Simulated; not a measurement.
# O8Mg2Na4Si2, r2SCAN: a self-consistent calculation at fixed positions

Program: an electronic-structure code (development build), plane waves with its own PAW datasets. The cell is a slab in vacuum. It was generated, and needn't be a real material.

## Input

Lengths are in Å, energies in eV and positions fractional. Keys for the starting density, mixing and convergence are left out.

```yaml
crystal:
  lattice:
    - [5.521873, 0.0, 0.0]
    - [-0.3931, 6.777491, 0.0]
    - [0.0, 0.0, 17.620573]
  atoms:
    - { symbol: O, position: [0.451242, 0.725227, 0.031957] }
    - { symbol: O, position: [0.856866, 0.173348, 0.275334] }
    - { symbol: O, position: [0.289877, 0.28631, 0.063992] }
    - { symbol: O, position: [0.754882, 0.748194, 0.243879] }
    - { symbol: Mg, position: [0.964498, 0.974481, 0.215979] }
    - { symbol: Mg, position: [0.497628, 0.481829, 0.096559] }
    - { symbol: O, position: [0.326455, 0.922832, 0.211193] }
    - { symbol: O, position: [0.845134, 0.42518, 0.08706] }
    - { symbol: O, position: [0.385494, 0.52987, 0.201246] }
    - { symbol: O, position: [0.907044, 0.034777, 0.10635] }
    - { symbol: Na, position: [0.959038, 0.472268, 0.214783] }
    - { symbol: Na, position: [0.484742, 0.998812, 0.092612] }
    - { symbol: Na, position: [0.995893, 0.755952, 0.04626] }
    - { symbol: Na, position: [0.427186, 0.238411, 0.248463] }
    - { symbol: Si, position: [0.990791, 0.240562, 0.064128] }
    - { symbol: Si, position: [0.470516, 0.71345, 0.247862] }
kpoints:
  mp_grid: { grid: [3, 3, 1], shift: [0.0, 0.5, 0.0] }
magnetization:
  spin_polarized: false
scf:
  occupations: { method: gaussian, width: 0.0111 }
  lower_state_search: "off"
hamiltonian:
  pseudopotentials: { kind: paw }
  xc: r2scan
basis:
  ecutwfc: 500
```

## Result

- Free energy: -15643.1606 eV per cell, -977.6975 eV per atom (its zero depends on the PAW datasets)
- Energy extrapolated to zero smearing: -15643.1606 eV per cell
- Valence electrons: 112
- k-points at the start of the run: 5
- Spin: not polarised

Electrons near each atom are the smooth valence density's integral over a sphere (radii in Å: O 0.95, Mg 1.40, Na 1.40, Si 1.40). The spheres may overlap, only waves up to 11 Å⁻¹ are summed, and the values aren't ionic charges.

| Atom | Electrons |
|---|---|
| O 1 | 5.53 |
| O 2 | 5.58 |
| O 3 | 5.84 |
| O 4 | 5.87 |
| Mg 5 | 9.97 |
| Mg 6 | 10.01 |
| O 7 | 5.71 |
| O 8 | 5.86 |
| O 9 | 5.92 |
| O 10 | 5.83 |
| Na 11 | 8.41 |
| Na 12 | 8.51 |
| Na 13 | 8.26 |
| Na 14 | 8.39 |
| Si 15 | 6.10 |
| Si 16 | 6.12 |

Long-wave Fourier components of the smooth valence density, as its integral over the cell times exp(-iG·r), in electrons:

| h k l | d, Å | Re | Im |
|---|---|---|---|
| 0 0 1 | 17.621 | 55.3 | -79.2 |
| 0 0 2 | 8.810 | -19.9 | -53.6 |
| 0 1 0 | 6.777 | 0.97 | -0.30 |
| 0 1 1 | 6.326 | -6.75 | 1.26 |
| 0 1 -1 | 6.326 | 0.79 | 6.80 |
| 0 0 3 | 5.873 | -10.3 | -1.95 |
| 1 0 0 | 5.513 | -1.86 | 1.52 |
| 0 1 2 | 5.372 | -4.99 | 8.78 |
| 0 1 -2 | 5.372 | -5.84 | 4.03 |
| 1 0 1 | 5.261 | -0.39 | -3.41 |
| 1 0 -1 | 5.261 | -6.92 | -2.57 |
| 1 0 2 | 4.673 | -6.86 | -1.52 |
| 1 0 -2 | 4.673 | -2.69 | -8.19 |
| 0 1 3 | 4.439 | -0.15 | 7.43 |

This state isn't known to be the ground state.
